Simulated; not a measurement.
# ZrSi12, r2SCAN: a self-consistent calculation at fixed positions

Program: an electronic-structure code (development build), plane waves with its own PAW datasets. The cell is a known structure type with other elements put in, at an estimated volume. It was generated, and needn't be a real material.

## Input

Lengths are in Å, energies in eV and positions fractional. Keys for the starting density, mixing and convergence are left out.

```yaml
crystal:
  lattice:
    - [0.0, 4.723017, 4.723017]
    - [4.723017, 0.0, 4.723017]
    - [4.723017, 4.723017, 0.0]
  atoms:
    - { symbol: Zr, position: [0.0, 0.0, 0.0] }
    - { symbol: Si, position: [0.83964, 0.5, 0.5] }
    - { symbol: Si, position: [0.83964, 0.5, 0.16036] }
    - { symbol: Si, position: [0.5, 0.83964, 0.16036] }
    - { symbol: Si, position: [0.5, 0.83964, 0.5] }
    - { symbol: Si, position: [0.16036, 0.5, 0.5] }
    - { symbol: Si, position: [0.5, 0.16036, 0.5] }
    - { symbol: Si, position: [0.5, 0.16036, 0.83964] }
    - { symbol: Si, position: [0.16036, 0.5, 0.83964] }
    - { symbol: Si, position: [0.16036, 0.83964, 0.5] }
    - { symbol: Si, position: [0.5, 0.5, 0.83964] }
    - { symbol: Si, position: [0.5, 0.5, 0.16036] }
    - { symbol: Si, position: [0.83964, 0.16036, 0.5] }
kpoints:
  mp_grid: { grid: [4, 4, 4], shift: [0.0, 0.0, 0.0] }
magnetization:
  spin_polarized: false
scf:
  occupations: { method: gaussian, width: 0.0568 }
  lower_state_search: "off"
hamiltonian:
  pseudopotentials: { kind: paw }
  xc: r2scan
basis:
  ecutwfc: 500
```

## Result

- Free energy: -11849.3980 eV per cell, -911.4922 eV per atom (its zero depends on the PAW datasets)
- Energy extrapolated to zero smearing: -11849.3907 eV per cell
- Valence electrons: 60
- k-points at the start of the run: 8
- Spin: not polarised

Electrons near each atom are the smooth valence density's integral over a sphere (radii in Å: Zr 1.40, Si 1.40). The spheres may overlap, only waves up to 11 Å⁻¹ are summed, and the values aren't ionic charges.

| Atom | Electrons |
|---|---|
| Zr 1 | 9.61 |
| Si 2 | 4.14 |
| Si 3 | 4.14 |
| Si 4 | 4.14 |
| Si 5 | 4.14 |
| Si 6 | 4.14 |
| Si 7 | 4.14 |
| Si 8 | 4.14 |
| Si 9 | 4.14 |
| Si 10 | 4.14 |
| Si 11 | 4.14 |
| Si 12 | 4.14 |
| Si 13 | 4.14 |

Long-wave Fourier components of the smooth valence density, as its integral over the cell times exp(-iG·r), in electrons:

| h k l | d, Å | Re | Im |
|---|---|---|---|
| 0 0 1 | 5.454 | 1.55 | 0.00 |
| 0 1 0 | 5.454 | 1.55 | 0.00 |
| 1 0 0 | 5.454 | 1.55 | 0.00 |
| 1 1 1 | 5.454 | 1.55 | 0.00 |
| 0 1 1 | 4.723 | 7.82 | 0.00 |
| 1 0 1 | 4.723 | 7.82 | 0.00 |
| 1 1 0 | 4.723 | 7.82 | 0.00 |
| 1 2 1 | 3.340 | 1.90 | 0.00 |
| 2 1 1 | 3.340 | 1.90 | 0.00 |
| 0 1 -1 | 3.340 | 1.90 | 0.00 |
| 1 0 -1 | 3.340 | 1.90 | 0.00 |
| 1 1 2 | 3.340 | 1.90 | 0.00 |
| 1 -1 0 | 3.340 | 1.90 | 0.00 |
| 1 1 -1 | 2.848 | 8.15 | 0.00 |

This state isn't known to be the ground state.
